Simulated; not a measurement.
# Zr2Mo4, a composed functional: a self-consistent calculation at fixed positions

Program: an electronic-structure code (development build), plane waves with its own PAW datasets. The cell matches entry 1523586 of the Crystallography Open Database, at 0.984 times its volume per atom.

## Input

Lengths are in Å, energies in eV and positions fractional. Keys for the starting density, mixing and convergence are left out.

```yaml
crystal:
  lattice:
    - [0.0, 3.76905672, 3.76905672]
    - [3.76905672, 0.0, 3.76905672]
    - [3.76905672, 3.76905672, 0.0]
  atoms:
    - { symbol: Zr, position: [0.0, 0.0, 0.0], spin: 0.0 }
    - { symbol: Zr, position: [0.25, 0.25, 0.25], spin: 0.0 }
    - { symbol: Mo, position: [0.625, 0.625, 0.625], spin: 2.0 }
    - { symbol: Mo, position: [0.125, 0.625, 0.625], spin: -2.0 }
    - { symbol: Mo, position: [0.625, 0.625, 0.125], spin: 2.0 }
    - { symbol: Mo, position: [0.625, 0.125, 0.625], spin: -2.0 }
kpoints:
  mp_grid: { grid: [3, 3, 3], shift: [0, 0, 0] }
magnetization:
  spin_polarized: true
scf:
  occupations: { method: fermi_dirac }
hamiltonian:
  pseudopotentials: { kind: paw }
  xc: { exchange: pbesol, correlation: pbesol, exx: { coeff: 0.178 } }
basis:
  ecutwfc: 420
```

## Result

The hybrid ran on the mesh above. Its free energy and density were then corrected to a 4×4×4 mesh, by adding the change that a PBEsol run showed between the two meshes.

- Free energy: -27924.3262 eV per cell, -4654.0544 eV per atom (its zero depends on the PAW datasets)
- Valence electrons: 80
- k-points at the start of the run: 8
- Spin: collinear
- Total spin moment of the cell: about -0.4 μB

Electrons near each atom are the smooth valence density's integral over a sphere (radii in Å: Zr 1.40, Mo 1.40). The spheres may overlap, only waves up to 11 Å⁻¹ are summed, and the values aren't ionic charges. The spin moments are the program's own, from other spheres that don't overlap.

| Atom | Electrons | Spin moment, μB |
|---|---|---|
| Zr 1 | 9.98 | 0.01 |
| Zr 2 | 9.98 | 0.01 |
| Mo 3 | 12.90 | -0.07 |
| Mo 4 | 12.90 | -0.07 |
| Mo 5 | 12.90 | -0.07 |
| Mo 6 | 12.90 | -0.07 |

Long-wave Fourier components of the smooth valence density, as its integral over the cell times exp(-iG·r), in electrons:

| h k l | d, Å | Re | Im |
|---|---|---|---|
| 0 0 1 | 4.352 | -6.37 | 6.37 |
| 0 1 0 | 4.352 | -6.36 | 6.36 |
| 1 0 0 | 4.352 | -6.36 | 6.36 |
| 1 1 1 | 4.352 | -6.37 | -6.37 |
| 0 1 -1 | 2.665 | 10.1 | 0.00 |
| 1 0 -1 | 2.665 | 10.1 | 0.00 |
| 1 1 2 | 2.665 | 10.1 | 0.00 |
| 1 -1 0 | 2.665 | 10.1 | 0.00 |
| 1 2 1 | 2.665 | 10.1 | 0.00 |
| 2 1 1 | 2.665 | 10.1 | 0.00 |
| 1 1 -1 | 2.273 | 11.5 | -11.5 |
| 1 2 0 | 2.273 | 11.5 | 11.5 |
| 2 1 0 | 2.273 | 11.5 | 11.5 |
| 2 2 1 | 2.273 | 11.5 | -11.5 |

This state isn't known to be the ground state.
